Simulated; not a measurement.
# F10K4Sb2, r2SCAN: a self-consistent calculation at fixed positions

Program: an electronic-structure code (development build), plane waves with its own PAW datasets. The cell matches entry 1534341 of the Crystallography Open Database, at 1.011 times its volume per atom.

## Input

Lengths are in Å, energies in eV and positions fractional. Keys for the starting density, mixing and convergence are left out.

```yaml
crystal:
  lattice:
    - [3.13318127, 6.85947917, 0.0]
    - [3.13318127, -6.85947917, 0.0]
    - [0.0, 0.0, -6.51424715]
  atoms:
    - { symbol: F, position: [0.333, 0.111, 0.028] }
    - { symbol: F, position: [0.667, 0.889, 0.528] }
    - { symbol: F, position: [0.111, 0.333, 0.972] }
    - { symbol: F, position: [0.889, 0.667, 0.472] }
    - { symbol: F, position: [0.667, 0.889, 0.972] }
    - { symbol: F, position: [0.333, 0.111, 0.472] }
    - { symbol: F, position: [0.889, 0.667, 0.028] }
    - { symbol: F, position: [0.111, 0.333, 0.528] }
    - { symbol: K, position: [0.578, 0.422, 0.75] }
    - { symbol: K, position: [0.422, 0.578, 0.25] }
    - { symbol: K, position: [0.25, 0.75, 0.75] }
    - { symbol: K, position: [0.75, 0.25, 0.25] }
    - { symbol: Sb, position: [0.911, 0.089, 0.75] }
    - { symbol: Sb, position: [0.089, 0.911, 0.25] }
    - { symbol: F, position: [0.759, 0.241, 0.75] }
    - { symbol: F, position: [0.241, 0.759, 0.25] }
kpoints:
  mp_grid: { grid: [3, 3, 3], shift: [0.0, 0.0, 0.0] }
magnetization:
  spin_polarized: false
scf:
  occupations: { method: fermi_dirac }
  lower_state_search: "off"
hamiltonian:
  pseudopotentials: { kind: paw }
  xc: r2scan
basis:
  ecutwfc: 500
```

## Result

- Free energy: -27281.2073 eV per cell, -1705.0755 eV per atom (its zero depends on the PAW datasets)
- Energy extrapolated to zero smearing: -27281.2073 eV per cell
- Valence electrons: 136
- k-points at the start of the run: 8
- Spin: not polarised

Electrons near each atom are the smooth valence density's integral over a sphere (radii in Å: F 0.96, K 1.40, Sb 1.40). The spheres may overlap, only waves up to 11 Å⁻¹ are summed, and the values aren't ionic charges.

| Atom | Electrons |
|---|---|
| F 1 | 6.76 |
| F 2 | 6.76 |
| F 3 | 6.76 |
| F 4 | 6.76 |
| F 5 | 6.76 |
| F 6 | 6.76 |
| F 7 | 6.76 |
| F 8 | 6.76 |
| K 9 | 7.87 |
| K 10 | 7.87 |
| K 11 | 7.79 |
| K 12 | 7.79 |
| Sb 13 | 13.31 |
| Sb 14 | 13.31 |
| F 15 | 6.73 |
| F 16 | 6.73 |

Long-wave Fourier components of the smooth valence density, as its integral over the cell times exp(-iG·r), in electrons:

| h k l | d, Å | Re | Im |
|---|---|---|---|
| 1 -1 0 | 6.859 | 0.70 | 0.00 |
| 0 1 0 | 5.700 | 16.0 | 0.00 |
| 1 0 0 | 5.700 | 16.0 | 0.00 |
| 1 -1 1 | 4.724 | -19.5 | 0.00 |
| 1 -1 -1 | 4.724 | 19.5 | 0.00 |
| 0 1 1 | 4.290 | 18.3 | 0.00 |
| 0 1 -1 | 4.290 | -18.3 | 0.00 |
| 1 0 1 | 4.290 | -18.3 | 0.00 |
| 1 0 -1 | 4.290 | 18.3 | 0.00 |
| 1 -2 0 | 3.694 | -9.12 | 0.00 |
| 2 -1 0 | 3.694 | -9.12 | 0.00 |
| 2 -2 0 | 3.430 | -37.1 | 0.00 |
| 0 0 2 | 3.257 | -8.49 | 0.00 |
| 1 -2 1 | 3.213 | -29.6 | 0.00 |

This state isn't known to be the ground state.
